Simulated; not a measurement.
# Zn2F2Cl2, r2SCAN: a self-consistent calculation at fixed positions

Program: an electronic-structure code (development build), plane waves with its own PAW datasets. The cell is a known structure type with other elements put in, then strained and with its atoms displaced. It was generated, and needn't be a real material.

## Input

Lengths are in Å, energies in eV and positions fractional. Keys for the starting density, mixing and convergence are left out.

```yaml
crystal:
  lattice:
    - [3.665919, 0.016583, 0.051883]
    - [0.016583, 3.746291, -0.041729]
    - [0.091357, -0.073477, 6.404078]
  atoms:
    - { symbol: Zn, position: [0.993243, 0.477394, 0.190309] }
    - { symbol: Zn, position: [0.50529, 0.994329, 0.800206] }
    - { symbol: F, position: [0.990012, 0.008408, 0.998455] }
    - { symbol: F, position: [0.488266, 0.504103, 0.999915] }
    - { symbol: Cl, position: [0.009064, 0.510082, 0.63836] }
    - { symbol: Cl, position: [0.492419, 0.996996, 0.345696] }
kpoints:
  mp_grid: { grid: [5, 5, 3], shift: [0.5, 0.0, 0.0] }
magnetization:
  spin_polarized: false
scf:
  occupations: { method: fermi_dirac }
  lower_state_search: "off"
hamiltonian:
  pseudopotentials: { kind: paw }
  xc: r2scan
basis:
  ecutwfc: 500
```

## Result

- Free energy: -10441.7983 eV per cell, -1740.2997 eV per atom (its zero depends on the PAW datasets)
- Energy extrapolated to zero smearing: -10441.7983 eV per cell
- Valence electrons: 52
- k-points at the start of the run: 38
- Spin: not polarised

Electrons near each atom are the smooth valence density's integral over a sphere (radii in Å: Zn 1.40, F 0.96, Cl 1.28). The spheres may overlap, only waves up to 11 Å⁻¹ are summed, and the values aren't ionic charges.

| Atom | Electrons |
|---|---|
| Zn 1 | 10.81 |
| Zn 2 | 10.73 |
| F 3 | 6.74 |
| F 4 | 6.73 |
| Cl 5 | 6.21 |
| Cl 6 | 6.22 |

Long-wave Fourier components of the smooth valence density, as its integral over the cell times exp(-iG·r), in electrons:

| h k l | d, Å | Re | Im |
|---|---|---|---|
| 0 0 1 | 6.401 | 13.3 | -0.09 |
| 0 1 0 | 3.745 | 0.09 | -0.77 |
| 1 0 0 | 3.665 | 0.00 | 0.17 |
| 0 1 -1 | 3.265 | 1.42 | -10.7 |
| 1 0 1 | 3.220 | 0.27 | -9.59 |
| 0 1 1 | 3.201 | -1.73 | 9.31 |
| 0 0 2 | 3.200 | -3.93 | -0.87 |
| 1 0 -1 | 3.142 | 0.11 | 10.4 |
| 1 1 0 | 2.632 | -10.9 | -1.01 |
| 1 -1 0 | 2.607 | -10.9 | 2.30 |
| 0 1 -2 | 2.461 | -0.34 | -13.9 |
| 1 -1 1 | 2.446 | 7.69 | 1.56 |
| 1 0 2 | 2.445 | 1.07 | -14.5 |
| 1 1 1 | 2.438 | 5.95 | -0.39 |

This state isn't known to be the ground state.
